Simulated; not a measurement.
# H4Ni4, r2SCAN +U: a self-consistent calculation at fixed positions

Program: an electronic-structure code (development build), plane waves with its own PAW datasets. The cell is a slab in vacuum. It was generated, and needn't be a real material.

## Input

Lengths are in Å, energies in eV and positions fractional. Keys for the starting density, mixing and convergence are left out.

```yaml
crystal:
  lattice:
    - [2.964429, 0.0, 0.0]
    - [-0.034103, 3.655839, 0.0]
    - [0.0, 0.0, 20.38254195]
  atoms:
    - { symbol: H, position: [0.438541, 0.204483, 0.41702355] }
    - { symbol: H, position: [0.522154, 0.694718, 0.58297645] }
    - { symbol: Ni, position: [0.01522, 0.196509, 0.46880276], spin: 2.0 }
    - { symbol: Ni, position: [0.976258, 0.745066, 0.51191657], spin: 2.0 }
    - { symbol: H, position: [0.050688, 0.228111, 0.56950559] }
    - { symbol: H, position: [0.083664, 0.736201, 0.42696466] }
    - { symbol: Ni, position: [0.514615, 0.925151, 0.48783349], spin: 2.0 }
    - { symbol: Ni, position: [0.464318, 0.449936, 0.48711501], spin: 2.0 }
kpoints:
  mp_grid: { grid: [6, 5, 1], shift: [0.5, 0.5, 0.0] }
magnetization:
  spin_polarized: true
scf:
  occupations: { method: fermi_dirac }
hamiltonian:
  pseudopotentials: { kind: paw }
  xc: r2scan
  hubbard:
    projectors: all-electron-ortho-atomic
    sites: [{ species: Ni, l: d, u: 5.85, j: 0.43 }]
efield:
  axis: 3
  dipole_correction: true
basis:
  ecutwfc: 500
```

## Result

- Free energy: -23405.5551 eV per cell, -2925.6944 eV per atom (its zero depends on the PAW datasets)
- Energy extrapolated to zero smearing: -23405.5292 eV per cell
- Valence electrons: 76
- k-points at the start of the run: 15
- Spin: collinear
- Total spin moment of the cell: about 3.2 μB

Electrons near each atom are the smooth valence density's integral over a sphere (radii in Å: H 0.66, Ni 1.38). The spheres may overlap, only waves up to 11 Å⁻¹ are summed, and the values aren't ionic charges. The spin moments are the program's own, from other spheres that don't overlap.

| Atom | Electrons | Spin moment, μB |
|---|---|---|
| H 1 | 0.70 | 0.03 |
| H 2 | 0.54 | 0.07 |
| Ni 3 | 23.19 | 0.59 |
| Ni 4 | 23.68 | 0.62 |
| H 5 | 0.52 | 0.10 |
| H 6 | 0.62 | 0.03 |
| Ni 7 | 25.36 | 0.73 |
| Ni 8 | 23.58 | 0.84 |

Long-wave Fourier components of the smooth valence density, as its integral over the cell times exp(-iG·r), in electrons:

| h k l | d, Å | Re | Im |
|---|---|---|---|
| 0 0 1 | 20.383 | -74.5 | -4.96 |
| 0 0 2 | 10.191 | 70.2 | 9.58 |
| 0 0 3 | 6.794 | -63.9 | -13.5 |
| 0 0 4 | 5.096 | 56.5 | 16.7 |
| 0 0 5 | 4.077 | -48.9 | -18.9 |
| 0 1 0 | 3.656 | 3.59 | 2.91 |
| 0 1 1 | 3.598 | -7.24 | -4.11 |
| 0 1 -1 | 3.598 | 0.27 | -2.10 |
| 0 1 2 | 3.441 | 10.4 | 5.59 |
| 0 1 -2 | 3.441 | -4.02 | 1.79 |
| 0 0 6 | 3.397 | 41.6 | 20.1 |
| 0 1 3 | 3.219 | -12.9 | -7.20 |
| 0 1 -3 | 3.219 | 7.41 | -2.01 |
| 0 1 4 | 2.970 | 14.6 | 8.80 |

This state isn't known to be the ground state.
